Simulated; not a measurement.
# F6Fe2, r2SCAN: a self-consistent calculation at fixed positions

Program: an electronic-structure code (development build), plane waves with its own PAW datasets. The cell is a crystal's, with a point defect. It was generated, and needn't be a real material.

## Input

Lengths are in Å, energies in eV and positions fractional. Keys for the starting density, mixing and convergence are left out.

```yaml
crystal:
  lattice:
    - [4.983555, 0.010922, 0.00291]
    - [-2.485976, 1.432342, 4.5437]
    - [-2.501236, -4.320652, -0.000893]
  atoms:
    - { symbol: F, position: [0.995845, 0.99297, 0.004893] }
    - { symbol: Fe, position: [0.003522, 0.50638, 0.498955] }
    - { symbol: F, position: [0.86574, 0.251189, 0.747475] }
    - { symbol: F, position: [0.130182, 0.245746, 0.381628] }
    - { symbol: Fe, position: [0.491249, 0.239901, 0.107145] }
    - { symbol: F, position: [0.141853, 0.760432, 0.250203] }
    - { symbol: F, position: [0.863587, 0.747324, 0.611915] }
    - { symbol: F, position: [0.485453, 0.752853, 0.870458] }
kpoints:
  mp_grid: { grid: [5, 4, 5], shift: [0.0, 0.0, 0.0] }
magnetization:
  spin_polarized: false
scf:
  occupations: { method: fermi_dirac }
  lower_state_search: "off"
hamiltonian:
  pseudopotentials: { kind: paw }
  xc: r2scan
basis:
  ecutwfc: 500
```

## Result

- Free energy: -13817.2160 eV per cell, -1727.1520 eV per atom (its zero depends on the PAW datasets)
- Energy extrapolated to zero smearing: -13817.0556 eV per cell
- Valence electrons: 74
- k-points at the start of the run: 51
- Spin: not polarised

Electrons near each atom are the smooth valence density's integral over a sphere (radii in Å: F 0.96, Fe 1.40). The spheres may overlap, only waves up to 11 Å⁻¹ are summed, and the values aren't ionic charges.

| Atom | Electrons |
|---|---|
| F 1 | 6.56 |
| Fe 2 | 16.48 |
| F 3 | 6.62 |
| F 4 | 6.62 |
| Fe 5 | 15.22 |
| F 6 | 6.60 |
| F 7 | 6.62 |
| F 8 | 6.64 |

Long-wave Fourier components of the smooth valence density, as its integral over the cell times exp(-iG·r), in electrons:

| h k l | d, Å | Re | Im |
|---|---|---|---|
| 0 1 0 | 4.545 | -5.76 | -6.12 |
| 1 0 -1 | 4.123 | -11.8 | -4.15 |
| 0 0 1 | 4.114 | -2.05 | -4.12 |
| 1 -1 0 | 4.106 | -7.60 | -7.19 |
| 1 -1 -1 | 3.650 | 25.7 | -4.60 |
| 0 1 -1 | 3.646 | 26.7 | -4.71 |
| 1 0 0 | 3.643 | 15.6 | -1.19 |
| 1 1 -1 | 2.678 | 8.21 | 4.11 |
| 0 1 1 | 2.675 | 8.99 | -5.76 |
| 1 -2 0 | 2.672 | 17.4 | 0.00 |
| 1 0 -2 | 2.496 | 0.28 | -4.94 |
| 2 -1 -1 | 2.492 | -2.42 | 3.83 |
| 1 -1 1 | 2.487 | -3.12 | -4.92 |
| 1 -2 -1 | 2.306 | -0.01 | 1.84 |

This state isn't known to be the ground state.
